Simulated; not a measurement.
# Cl6Cr2, PBEsol: a self-consistent calculation at fixed positions

Program: an electronic-structure code (development build), plane waves with its own PAW datasets. The cell is a known structure type with other elements put in, at an estimated volume. It was generated, and needn't be a real material.

## Input

Lengths are in Å, energies in eV and positions fractional. Keys for the starting density, mixing and convergence are left out.

```yaml
crystal:
  lattice:
    - [-7.98537782, 0.0, 0.0]
    - [0.0, 0.0, 6.65888433]
    - [0.0, 5.94905821, 3.32944267]
  atoms:
    - { symbol: Cl, position: [0.0, 0.444, 0.0] }
    - { symbol: Cl, position: [0.5, 0.444, 0.0] }
    - { symbol: Cr, position: [0.75, 0.403, 0.806], spin: 3, spin_axis: [-0.01877, -0.26285, -0.96465] }
    - { symbol: Cr, position: [0.25, 0.209, 0.194], spin: 3, spin_axis: [-0.8573, 0.51445, -0.01938] }
    - { symbol: Cl, position: [0.75, 0.222, 0.556] }
    - { symbol: Cl, position: [0.25, 0.778, 0.444] }
    - { symbol: Cl, position: [0.75, 0.778, 0.444] }
    - { symbol: Cl, position: [0.25, 0.222, 0.556] }
kpoints:
  mp_grid: { grid: [3, 3, 3], shift: [0.0, 0.0, 0.5] }
magnetization:
  noncollinear: true
  spin_orbit: false
scf:
  occupations: { method: fermi_dirac }
hamiltonian:
  pseudopotentials: { kind: paw }
  xc: pbesol
basis:
  ecutwfc: 420
```

## Result

- Free energy: -13065.2947 eV per cell, -1633.1618 eV per atom (its zero depends on the PAW datasets)
- Energy extrapolated to zero smearing: -13065.1569 eV per cell
- Valence electrons: 70
- k-points at the start of the run: 8
- Spin: spinor wavefunctions
- Total spin moment of the cell: about (-4.0, 1.1, -4.4) μB

Electrons near each atom are the smooth valence density's integral over a sphere (radii in Å: Cl 1.28, Cr 1.40). The spheres may overlap, only waves up to 11 Å⁻¹ are summed, and the values aren't ionic charges. The spin moments are the program's own, under a smooth weight round each atom that overlaps its neighbours', so an atom can show some of a neighbour's spin and they needn't add up to the total.

| Atom | Electrons | Spin moment (x, y, z), μB |
|---|---|---|
| Cl 1 | 6.14 | 0.01, 0.00, 0.01 |
| Cl 2 | 6.14 | 0.01, 0.00, 0.01 |
| Cr 3 | 12.68 | -1.98, 0.57, -2.23 |
| Cr 4 | 12.68 | -1.99, 0.57, -2.23 |
| Cl 5 | 6.03 | 0.11, -0.03, 0.13 |
| Cl 6 | 6.03 | 0.11, -0.03, 0.13 |
| Cl 7 | 6.03 | 0.11, -0.03, 0.12 |
| Cl 8 | 6.03 | 0.11, -0.03, 0.12 |

Long-wave Fourier components of the smooth valence density, as its integral over the cell times exp(-iG·r), in electrons:

| h k l | d, Å | Re | Im |
|---|---|---|---|
| 0 0 1 | 5.949 | -2.39 | 0.00 |
| 0 1 0 | 5.811 | -13.7 | -22.4 |
| 0 1 1 | 5.811 | -13.7 | -22.4 |
| 1 0 1 | 4.771 | -21.4 | 0.00 |
| 1 0 -1 | 4.771 | 21.4 | 0.00 |
| 1 1 0 | 4.699 | -4.45 | -12.3 |
| 1 -1 0 | 4.699 | 4.45 | -12.3 |
| 1 1 1 | 4.699 | 4.45 | 12.3 |
| 1 -1 -1 | 4.699 | -4.45 | 12.3 |
| 2 0 0 | 3.993 | -30.6 | 0.00 |
| 0 1 2 | 3.407 | -14.1 | 1.87 |
| 0 1 -1 | 3.407 | -14.1 | 1.87 |
| 0 2 1 | 3.329 | 6.94 | 18.1 |
| 2 0 1 | 3.315 | 16.0 | 0.00 |

This state isn't known to be the ground state.
